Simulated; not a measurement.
# Cl8Li6Co, PBE: a self-consistent calculation at fixed positions

Program: an electronic-structure code (development build), plane waves with its own PAW datasets. The cell is strained, with displaced atoms. It was generated, and needn't be a real material.

## Input

Lengths are in Å, energies in eV and positions fractional. Keys for the starting density, mixing and convergence are left out.

```yaml
crystal:
  lattice:
    - [-0.058457, 5.28251, 5.146487]
    - [5.14091, 0.033404, 5.054626]
    - [5.134527, 5.184266, 0.039787]
  atoms:
    - { symbol: Cl, position: [0.771015, 0.241957, 0.239504] }
    - { symbol: Cl, position: [0.243084, 0.765873, 0.240253] }
    - { symbol: Cl, position: [0.239711, 0.76135, 0.763863] }
    - { symbol: Cl, position: [0.766687, 0.2072, 0.772373] }
    - { symbol: Cl, position: [0.228766, 0.247906, 0.758871] }
    - { symbol: Cl, position: [0.766138, 0.724786, 0.260325] }
    - { symbol: Cl, position: [0.271384, 0.249844, 0.220854] }
    - { symbol: Cl, position: [0.744679, 0.748231, 0.773091] }
    - { symbol: Li, position: [0.528253, 0.990219, 0.016475] }
    - { symbol: Li, position: [0.504349, 0.019772, 0.48074] }
    - { symbol: Li, position: [0.998786, 0.497208, 0.53205] }
    - { symbol: Li, position: [0.01624, 0.513479, 0.99973] }
    - { symbol: Li, position: [0.519553, 0.48755, 0.984255] }
    - { symbol: Li, position: [0.010952, 0.99041, 0.499061] }
    - { symbol: Co, position: [0.984858, 0.995123, 0.002078] }
kpoints:
  mp_grid: { grid: [3, 3, 3], shift: [0.0, 0.5, 0.0] }
magnetization:
  spin_polarized: false
scf:
  occupations: { method: fermi_dirac }
  lower_state_search: "off"
hamiltonian:
  pseudopotentials: { kind: paw }
  xc: pbe
basis:
  ecutwfc: 420
```

## Result

- Free energy: -15012.7062 eV per cell, -1000.8471 eV per atom (its zero depends on the PAW datasets)
- Energy extrapolated to zero smearing: -15012.6057 eV per cell
- Valence electrons: 91
- k-points at the start of the run: 14
- Spin: not polarised

Electrons near each atom are the smooth valence density's integral over a sphere (radii in Å: Cl 1.28, Li 1.40, Co 1.39). The spheres may overlap, only waves up to 11 Å⁻¹ are summed, and the values aren't ionic charges.

| Atom | Electrons |
|---|---|
| Cl 1 | 6.23 |
| Cl 2 | 6.21 |
| Cl 3 | 6.25 |
| Cl 4 | 6.28 |
| Cl 5 | 6.22 |
| Cl 6 | 6.23 |
| Cl 7 | 6.27 |
| Cl 8 | 6.27 |
| Li 9 | 2.79 |
| Li 10 | 2.54 |
| Li 11 | 2.62 |
| Li 12 | 2.74 |
| Li 13 | 2.63 |
| Li 14 | 2.64 |
| Co 15 | 16.24 |

Long-wave Fourier components of the smooth valence density, as its integral over the cell times exp(-iG·r), in electrons:

| h k l | d, Å | Re | Im |
|---|---|---|---|
| 1 0 0 | 6.047 | 17.9 | 1.83 |
| 1 1 1 | 5.957 | 15.4 | 2.29 |
| 0 1 0 | 5.904 | 17.4 | 0.56 |
| 0 0 1 | 5.896 | 19.5 | -0.08 |
| 1 0 1 | 5.215 | 10.6 | 2.70 |
| 0 1 1 | 5.167 | 10.5 | 0.10 |
| 1 1 0 | 5.079 | 10.3 | 2.26 |
| 1 -1 0 | 3.693 | 9.95 | 0.63 |
| 2 1 1 | 3.686 | 9.41 | 0.83 |
| 1 1 2 | 3.648 | 9.71 | 3.89 |
| 1 0 -1 | 3.640 | 9.57 | 0.30 |
| 1 2 1 | 3.604 | 9.36 | 1.48 |
| 0 1 -1 | 3.593 | 10.0 | -0.46 |
| 2 0 1 | 3.171 | 13.3 | 1.33 |

This state isn't known to be the ground state.
